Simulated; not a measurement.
# La3In, a composed functional: a self-consistent calculation at fixed positions

Program: an electronic-structure code (development build), plane waves with its own PAW datasets. The cell is strained, with displaced atoms. It was generated, and needn't be a real material.

## Input

Lengths are in Å, energies in eV and positions fractional. Keys for the starting density, mixing and convergence are left out.

```yaml
crystal:
  lattice:
    - [5.110883, -0.194218, -0.086687]
    - [-0.194218, 5.024684, -0.046986]
    - [-0.086687, -0.046986, 5.324689]
  atoms:
    - { symbol: La, position: [0.969168, 0.481436, 0.517488] }
    - { symbol: La, position: [0.471609, 0.048773, 0.525996] }
    - { symbol: La, position: [0.478841, 0.536109, 0.998485] }
    - { symbol: In, position: [0.995207, 0.993344, 0.012169] }
kpoints:
  mp_grid: { grid: [4, 4, 4], shift: [0.0, 0.0, 0.5] }
magnetization:
  spin_polarized: false
scf:
  occupations: { method: fermi_dirac }
  lower_state_search: "off"
hamiltonian:
  pseudopotentials: { kind: paw }
  xc: { exchange: pbe, correlation: lda }
basis:
  ecutwfc: 420
```

## Result

- Free energy: -24599.3052 eV per cell, -6149.8263 eV per atom (its zero depends on the PAW datasets)
- Energy extrapolated to zero smearing: -24599.2109 eV per cell
- Valence electrons: 46
- k-points at the start of the run: 32
- Spin: not polarised

Electrons near each atom are the smooth valence density's integral over a sphere (radii in Å: La 1.40, In 1.40). The spheres may overlap, only waves up to 11 Å⁻¹ are summed, and the values aren't ionic charges.

| Atom | Electrons |
|---|---|
| La 1 | 8.33 |
| La 2 | 8.33 |
| La 3 | 8.29 |
| In 4 | 11.51 |

Long-wave Fourier components of the smooth valence density, as its integral over the cell times exp(-iG·r), in electrons:

| h k l | d, Å | Re | Im |
|---|---|---|---|
| 0 0 1 | 5.322 | 3.20 | 1.36 |
| 1 0 0 | 5.097 | 3.18 | -0.56 |
| 0 1 0 | 5.013 | 3.04 | -1.01 |
| 1 0 -1 | 3.746 | 3.51 | 0.48 |
| 1 -1 0 | 3.720 | 3.85 | -1.17 |
| 0 1 -1 | 3.686 | 3.60 | 4.33 |
| 1 0 1 | 3.620 | 3.69 | -1.54 |
| 0 1 1 | 3.613 | 4.31 | 3.24 |
| 1 1 0 | 3.444 | 3.89 | -0.70 |
| 1 -1 -1 | 3.064 | 18.9 | 5.18 |
| 1 -1 1 | 3.035 | 19.3 | 1.95 |
| 1 1 -1 | 2.941 | 18.5 | 2.39 |
| 1 1 1 | 2.844 | 17.7 | -0.65 |
| 0 0 2 | 2.661 | 16.0 | -2.72 |

This state isn't known to be the ground state.
